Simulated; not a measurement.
# Sb2I6, PBE: a self-consistent calculation at fixed positions

Program: an electronic-structure code (development build), plane waves with its own PAW datasets. The cell is strained, with displaced atoms. It was generated, and needn't be a real material.

## Input

Lengths are in Å, energies in eV and positions fractional. Keys for the starting density, mixing and convergence are left out.

```yaml
crystal:
  lattice:
    - [3.778425, 6.441745, 0.079113]
    - [-3.733892, 6.416034, 0.02902]
    - [0.031811, -4.22778, 7.077624]
  atoms:
    - { symbol: Sb, position: [0.188124, 0.186203, 0.55234] }
    - { symbol: Sb, position: [0.828452, 0.828016, 0.454428] }
    - { symbol: I, position: [0.445701, 0.07239, 0.251927] }
    - { symbol: I, position: [0.737086, 0.403747, 0.212993] }
    - { symbol: I, position: [0.06747, 0.742727, 0.220855] }
    - { symbol: I, position: [0.589717, 0.917435, 0.768429] }
    - { symbol: I, position: [0.25619, 0.57689, 0.757478] }
    - { symbol: I, position: [0.909886, 0.288933, 0.767526] }
kpoints:
  mp_grid: { grid: [3, 3, 3], shift: [0.5, 0.0, 0.5] }
magnetization:
  spin_polarized: false
scf:
  occupations: { method: fermi_dirac }
  lower_state_search: "off"
hamiltonian:
  pseudopotentials: { kind: paw }
  xc: pbe
basis:
  ecutwfc: 420
```

## Result

- Free energy: -58048.8348 eV per cell, -7256.1043 eV per atom (its zero depends on the PAW datasets)
- Energy extrapolated to zero smearing: -58048.8347 eV per cell
- Valence electrons: 132
- k-points at the start of the run: 14
- Spin: not polarised

Electrons near each atom are the smooth valence density's integral over a sphere (radii in Å: Sb 1.40, I 1.40). The spheres may overlap, only waves up to 11 Å⁻¹ are summed, and the values aren't ionic charges.

| Atom | Electrons |
|---|---|
| Sb 1 | 12.82 |
| Sb 2 | 12.83 |
| I 3 | 15.07 |
| I 4 | 15.01 |
| I 5 | 15.05 |
| I 6 | 15.03 |
| I 7 | 15.06 |
| I 8 | 15.03 |

Long-wave Fourier components of the smooth valence density, as its integral over the cell times exp(-iG·r), in electrons:

| h k l | d, Å | Re | Im |
|---|---|---|---|
| 0 0 1 | 7.112 | -14.9 | 0.95 |
| 1 0 0 | 6.257 | 8.59 | 4.28 |
| 0 1 0 | 6.184 | 7.51 | -0.79 |
| 1 1 -1 | 6.127 | 7.27 | 0.79 |
| 1 1 0 | 5.547 | -17.9 | 4.77 |
| 0 1 -1 | 5.538 | -19.2 | 5.23 |
| 1 0 -1 | 5.506 | -16.8 | 2.64 |
| 1 0 1 | 4.165 | 1.24 | 4.23 |
| 0 1 1 | 4.109 | -5.13 | -3.39 |
| 1 1 -2 | 4.072 | 0.47 | 3.61 |
| 1 -1 0 | 3.756 | -18.5 | -0.07 |
| 2 1 -1 | 3.733 | -13.1 | -1.72 |
| 1 2 -1 | 3.712 | -13.3 | -1.94 |
| 1 1 1 | 3.583 | 21.9 | -4.74 |

This state isn't known to be the ground state.
